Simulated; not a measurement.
# PdSr2O3, a composed functional: a self-consistent calculation at fixed positions

Program: an electronic-structure code (development build), plane waves with its own PAW datasets. The cell is strained, with displaced atoms. It was generated, and needn't be a real material. It carries a charge of +1 e.

## Input

Lengths are in Å, energies in eV and positions fractional. Keys for the starting density, mixing and convergence are left out.

```yaml
crystal:
  lattice:
    - [0.015156, 3.924235, -0.034239]
    - [3.566288, 0.013451, 0.023114]
    - [1.74873, 2.024048, -6.442694]
  atoms:
    - { symbol: Pd, position: [0.47801, 0.979011, 0.020797], spin: 1.0 }
    - { symbol: Sr, position: [0.086785, 0.649297, 0.725668], spin: 0.0 }
    - { symbol: Sr, position: [0.820312, 0.380274, 0.307078], spin: 0.0 }
    - { symbol: O, position: [0.301682, 0.828169, 0.329033], spin: 0.0 }
    - { symbol: O, position: [0.696615, 0.233718, 0.668614], spin: 0.0 }
    - { symbol: O, position: [0.103382, 0.111895, 0.003525], spin: 0.0 }
kpoints:
  mp_grid: { grid: [5, 5, 3], shift: [0, 0, 0] }
magnetization:
  spin_polarized: true
scf:
  occupations: { method: fermi_dirac }
hamiltonian:
  pseudopotentials: { kind: paw }
  xc:
    exchange: hjs_pbesol
    correlation: pbesol
    exx: { coeff: 0.29, omega: 0.269 }
total_charge: 1
basis:
  ecutwfc: 420
```

## Result

- Free energy: -15654.7311 eV per cell, -2609.1219 eV per atom (its zero depends on the PAW datasets)
- Energy extrapolated to zero smearing: -15654.7308 eV per cell
- Valence electrons: 55
- k-points at the start of the run: 38
- Spin: collinear
- Total spin moment of the cell: about 1.0 μB

Electrons near each atom are the smooth valence density's integral over a sphere (radii in Å: Pd 1.40, Sr 1.40, O 0.95). The spheres may overlap, only waves up to 11 Å⁻¹ are summed, and the values aren't ionic charges. The spin moments are the program's own, from other spheres that don't overlap.

| Atom | Electrons | Spin moment, μB |
|---|---|---|
| Pd 1 | 18.32 | 0.31 |
| Sr 2 | 8.10 | 0.00 |
| Sr 3 | 8.07 | 0.01 |
| O 4 | 5.61 | 0.10 |
| O 5 | 5.58 | 0.10 |
| O 6 | 5.99 | 0.26 |

Long-wave Fourier components of the smooth valence density, as the integral over the cell of the density times exp(-iG·r), in electrons:

| h k l | d, Å | Re | Im |
|---|---|---|---|
| 0 0 1 | 6.436 | 11.9 | -1.78 |
| 1 0 1 | 3.772 | -10.0 | -2.12 |
| 1 0 0 | 3.735 | -5.01 | -2.61 |
| 0 1 0 | 3.448 | 11.7 | -1.41 |
| 0 1 1 | 3.425 | 16.8 | -3.22 |
| 0 0 2 | 3.218 | 2.52 | -1.63 |
| 1 0 2 | 2.921 | -7.65 | -2.00 |
| 1 0 -1 | 2.871 | -5.75 | -8.59 |
| 0 1 -1 | 2.760 | 12.8 | 1.84 |
| 0 1 2 | 2.725 | 12.9 | -5.04 |
| 1 1 1 | 2.649 | -24.4 | -4.79 |
| 1 -1 0 | 2.629 | -21.5 | -4.35 |
| 1 -1 1 | 2.452 | -0.15 | 2.65 |
| 1 1 2 | 2.452 | -5.59 | -3.95 |

This state isn't known to be the ground state.
